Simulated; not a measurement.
# In2Ca4Al2, PBE: a self-consistent calculation at fixed positions

Program: an electronic-structure code (development build), plane waves with its own PAW datasets. The cell is a known structure type with other elements put in, at an estimated volume, with no exact symmetry. It was generated, and needn't be a real material.

## Input

Lengths are in Å, energies in eV and positions fractional. Keys for the starting density, mixing and convergence are left out.

```yaml
crystal:
  lattice:
    - [3.6756608, 0.02140091, 0.06871462]
    - [1.77661939, -10.31046377, 0.18388531]
    - [-0.09667071, 0.07355051, -5.06862166]
  atoms:
    - { symbol: In, position: [0.021117, 0.92185, 0.744502] }
    - { symbol: In, position: [0.97425, 0.087632, 0.243192] }
    - { symbol: Ca, position: [0.219017, 0.561766, 0.739923] }
    - { symbol: Ca, position: [0.761145, 0.434612, 0.244487] }
    - { symbol: Al, position: [0.812711, 0.395422, 0.761624] }
    - { symbol: Al, position: [0.200822, 0.598709, 0.250964] }
    - { symbol: Ca, position: [0.386008, 0.239393, 0.750497] }
    - { symbol: Ca, position: [0.627177, 0.758231, 0.249197] }
kpoints:
  mp_grid: { grid: [5, 2, 4], shift: [0.5, 0.5, 0.0] }
magnetization:
  spin_polarized: false
scf:
  occupations: { method: methfessel_paxton, width: 0.0265 }
  lower_state_search: "off"
hamiltonian:
  pseudopotentials: { kind: paw }
  xc: pbe
basis:
  ecutwfc: 420
```

## Result

- Free energy: -19530.2240 eV per cell, -2441.2780 eV per atom (its zero depends on the PAW datasets)
- Energy extrapolated to zero smearing: -19530.2239 eV per cell
- Valence electrons: 72
- k-points at the start of the run: 20
- Spin: not polarised

Electrons near each atom are the smooth valence density's integral over a sphere (radii in Å: In 1.40, Ca 1.40, Al 1.40). The spheres may overlap, only waves up to 11 Å⁻¹ are summed, and the values aren't ionic charges.

| Atom | Electrons |
|---|---|
| In 1 | 11.37 |
| In 2 | 11.38 |
| Ca 3 | 8.95 |
| Ca 4 | 8.97 |
| Al 5 | 2.56 |
| Al 6 | 2.56 |
| Ca 7 | 8.72 |
| Ca 8 | 8.69 |

Long-wave Fourier components of the smooth valence density, as its integral over the cell times exp(-iG·r), in electrons:

| h k l | d, Å | Re | Im |
|---|---|---|---|
| 0 1 0 | 10.317 | 0.83 | -0.91 |
| 0 2 0 | 5.159 | 7.21 | -0.58 |
| 0 0 1 | 5.064 | 0.05 | -0.01 |
| 0 1 -1 | 4.600 | -0.81 | -1.15 |
| 0 1 1 | 4.494 | 1.10 | -0.34 |
| 0 2 -1 | 3.668 | 6.18 | -1.09 |
| 1 0 0 | 3.624 | 10.4 | 0.71 |
| 1 1 0 | 3.609 | 10.9 | 0.30 |
| 0 2 1 | 3.562 | -6.31 | 0.99 |
| 0 3 0 | 3.439 | -6.04 | -0.17 |
| 1 -1 0 | 3.257 | 13.0 | -0.02 |
| 1 2 0 | 3.224 | 9.12 | -1.24 |
| 1 1 -1 | 3.000 | 23.1 | -0.32 |
| 1 0 -1 | 2.994 | -20.1 | 0.24 |

This state isn't known to be the ground state.
